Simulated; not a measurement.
# As15Nd8, a composed functional: a self-consistent calculation at fixed positions

Program: an electronic-structure code (development build), plane waves with its own PAW datasets. The cell is a crystal's, with a point defect. It was generated, and needn't be a real material.

## Input

Lengths are in Å, energies in eV and positions fractional. Keys for the starting density, mixing and convergence are left out.

```yaml
crystal:
  lattice:
    - [8.484142, 0.043206, -0.005645]
    - [0.035864, 7.054237, -0.040258]
    - [1.133152, -0.053233, 10.211681]
  atoms:
    - { symbol: As, position: [0.621508, 0.629463, 0.162958] }
    - { symbol: As, position: [0.096987, 0.15806, 0.331821] }
    - { symbol: As, position: [0.615355, 0.149531, 0.331168] }
    - { symbol: As, position: [0.348183, 0.339444, 0.80632] }
    - { symbol: As, position: [0.830254, 0.343765, 0.846424] }
    - { symbol: As, position: [0.396953, 0.852487, 0.687529] }
    - { symbol: As, position: [0.925382, 0.802303, 0.650547] }
    - { symbol: As, position: [0.389887, 0.386366, 0.452724] }
    - { symbol: As, position: [0.96437, 0.407846, 0.436653] }
    - { symbol: As, position: [0.320479, 0.909683, 0.074897] }
    - { symbol: As, position: [0.838597, 0.878301, 0.053657] }
    - { symbol: As, position: [0.103574, 0.641723, 0.544599] }
    - { symbol: As, position: [0.576033, 0.667099, 0.538241] }
    - { symbol: As, position: [0.113508, 0.10037, 0.940529] }
    - { symbol: As, position: [0.683231, 0.101084, 0.944571] }
    - { symbol: Nd, position: [0.376057, 0.318226, 0.139638] }
    - { symbol: Nd, position: [0.898646, 0.294373, 0.140023] }
    - { symbol: Nd, position: [0.347245, 0.777676, 0.340812] }
    - { symbol: Nd, position: [0.847123, 0.818642, 0.343116] }
    - { symbol: Nd, position: [0.100337, 0.738079, 0.853999] }
    - { symbol: Nd, position: [0.623941, 0.698457, 0.871822] }
    - { symbol: Nd, position: [0.119544, 0.213286, 0.694192] }
    - { symbol: Nd, position: [0.633352, 0.152682, 0.624349] }
kpoints:
  mp_grid: { grid: [2, 3, 2], shift: [0.0, 0.5, 0.0] }
magnetization:
  spin_polarized: false
scf:
  occupations: { method: fermi_dirac }
  lower_state_search: "off"
hamiltonian:
  pseudopotentials: { kind: paw }
  xc:
    exchange: { pbe: { weight: 1.0, kappa: 0.831, mu: 0.2416 } }
    correlation: { pbe: { weight: 1.0, beta: 0.0386 } }
basis:
  ecutwfc: 420
```

## Result

- Free energy: -132122.0323 eV per cell, -5744.4362 eV per atom (its zero depends on the PAW datasets)
- Energy extrapolated to zero smearing: -132119.6647 eV per cell
- Valence electrons: 337
- k-points at the start of the run: 8
- Spin: not polarised

Electrons near each atom are the smooth valence density's integral over a sphere (radii in Å: As 1.40, Nd 1.40). The spheres may overlap, only waves up to 11 Å⁻¹ are summed, and the values aren't ionic charges.

| Atom | Electrons |
|---|---|
| As 1 | 14.06 |
| As 2 | 14.19 |
| As 3 | 14.00 |
| As 4 | 14.08 |
| As 5 | 14.23 |
| As 6 | 14.12 |
| As 7 | 14.46 |
| As 8 | 13.89 |
| As 9 | 14.23 |
| As 10 | 13.94 |
| As 11 | 14.17 |
| As 12 | 14.52 |
| As 13 | 14.02 |
| As 14 | 14.21 |
| As 15 | 14.22 |
| Nd 16 | 11.47 |
| Nd 17 | 11.55 |
| Nd 18 | 11.53 |
| Nd 19 | 11.50 |
| Nd 20 | 11.62 |
| Nd 21 | 11.50 |
| Nd 22 | 11.70 |
| Nd 23 | 11.46 |

Long-wave Fourier components of the smooth valence density, as its integral over the cell times exp(-iG·r), in electrons:

| h k l | d, Å | Re | Im |
|---|---|---|---|
| 0 0 1 | 10.212 | -3.28 | 8.74 |
| 1 0 0 | 8.433 | 1.67 | 5.55 |
| 0 1 0 | 7.054 | 14.1 | -2.95 |
| 1 0 1 | 6.884 | 9.89 | 23.8 |
| 1 0 -1 | 6.178 | -8.43 | 5.76 |
| 0 1 -1 | 5.835 | 41.0 | -11.5 |
| 0 1 1 | 5.773 | 23.8 | -12.8 |
| 1 1 0 | 5.441 | -1.78 | -7.45 |
| 1 -1 0 | 5.380 | 14.9 | 11.8 |
| 0 0 2 | 5.106 | 8.60 | 13.9 |
| 1 1 1 | 4.930 | 1.09 | -21.2 |
| 1 -1 1 | 4.923 | 21.5 | -16.4 |
| 1 1 -1 | 4.683 | 22.1 | -19.1 |
| 1 -1 -1 | 4.613 | 6.43 | 4.69 |

This state isn't known to be the ground state.
